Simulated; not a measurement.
# Fe2O6La2, PBE +U: a self-consistent calculation at fixed positions

Program: an electronic-structure code (development build), plane waves with its own PAW datasets. The cell is a known structure type with other elements put in, at an estimated volume. It was generated, and needn't be a real material.

## Input

Lengths are in Å, energies in eV and positions fractional. Keys for the starting density, mixing and convergence are left out.

```yaml
crystal:
  lattice:
    - [4.10008449, 0.0, 0.0]
    - [0.0, 4.10008449, 0.0]
    - [0.0, 0.0, 8.20016898]
  atoms:
    - { symbol: Fe, position: [0.0, 0.0, 0.0], spin: 5.0 }
    - { symbol: Fe, position: [0.0, 0.0, 0.5], spin: -5.0 }
    - { symbol: O, position: [0.5, 0.0, 0.0] }
    - { symbol: O, position: [0.5, 0.0, 0.5] }
    - { symbol: O, position: [0.0, 0.5, 0.0] }
    - { symbol: O, position: [0.0, 0.5, 0.5] }
    - { symbol: O, position: [0.0, 0.0, 0.25] }
    - { symbol: O, position: [0.0, 0.0, 0.75] }
    - { symbol: La, position: [0.5, 0.5, 0.25] }
    - { symbol: La, position: [0.5, 0.5, 0.75] }
kpoints:
  mp_grid: { grid: [5, 5, 3], shift: [0.0, 0.0, 0.0] }
magnetization:
  spin_polarized: true
scf:
  occupations: { method: fermi_dirac, width: 0.0863 }
hamiltonian:
  pseudopotentials: { kind: paw }
  xc: pbe
  hubbard:
    projectors: all-electron-ortho-atomic
    sites: [{ species: Fe, l: d, u_eff: 5.69 }]
basis:
  ecutwfc: 420
```

## Result

- Free energy: -24868.5582 eV per cell, -2486.8558 eV per atom (its zero depends on the PAW datasets)
- Energy extrapolated to zero smearing: -24868.5581 eV per cell
- Valence electrons: 90
- k-points at the start of the run: 12
- Spin: collinear
- Total spin moment of the cell: about 0.0 μB

Electrons near each atom are the smooth valence density's integral over a sphere (radii in Å: Fe 1.40, O 0.95, La 1.40). The spheres may overlap, only waves up to 11 Å⁻¹ are summed, and the values aren't ionic charges. The spin moments are the program's own, from other spheres that don't overlap.

| Atom | Electrons | Spin moment, μB |
|---|---|---|
| Fe 1 | 15.59 | 4.01 |
| Fe 2 | 15.59 | -4.01 |
| O 3 | 5.64 | 0.17 |
| O 4 | 5.64 | -0.17 |
| O 5 | 5.64 | 0.17 |
| O 6 | 5.64 | -0.17 |
| O 7 | 5.63 | 0.00 |
| O 8 | 5.63 | 0.00 |
| La 9 | 7.97 | 0.00 |
| La 10 | 7.97 | 0.00 |

Long-wave Fourier components of the smooth valence density, as the integral over the cell of the density times exp(-iG·r), in electrons:

| h k l | d, Å | Re | Im |
|---|---|---|---|
| 0 0 2 | 4.100 | 24.1 | 0.00 |
| 0 1 0 | 4.100 | 24.1 | 0.00 |
| 1 0 0 | 4.100 | 24.1 | 0.00 |
| 0 1 2 | 2.899 | 20.4 | 0.00 |
| 0 1 -2 | 2.899 | 20.4 | 0.00 |
| 1 0 2 | 2.899 | 20.4 | 0.00 |
| 1 0 -2 | 2.899 | 20.4 | 0.00 |
| 1 1 0 | 2.899 | 20.4 | 0.00 |
| 1 -1 0 | 2.899 | 20.4 | 0.00 |
| 1 1 2 | 2.367 | -8.06 | 0.00 |
| 1 1 -2 | 2.367 | -8.06 | 0.00 |
| 1 -1 2 | 2.367 | -8.06 | 0.00 |
| 1 -1 -2 | 2.367 | -8.06 | 0.00 |
| 0 0 4 | 2.050 | 38.7 | 0.00 |

This state isn't known to be the ground state.
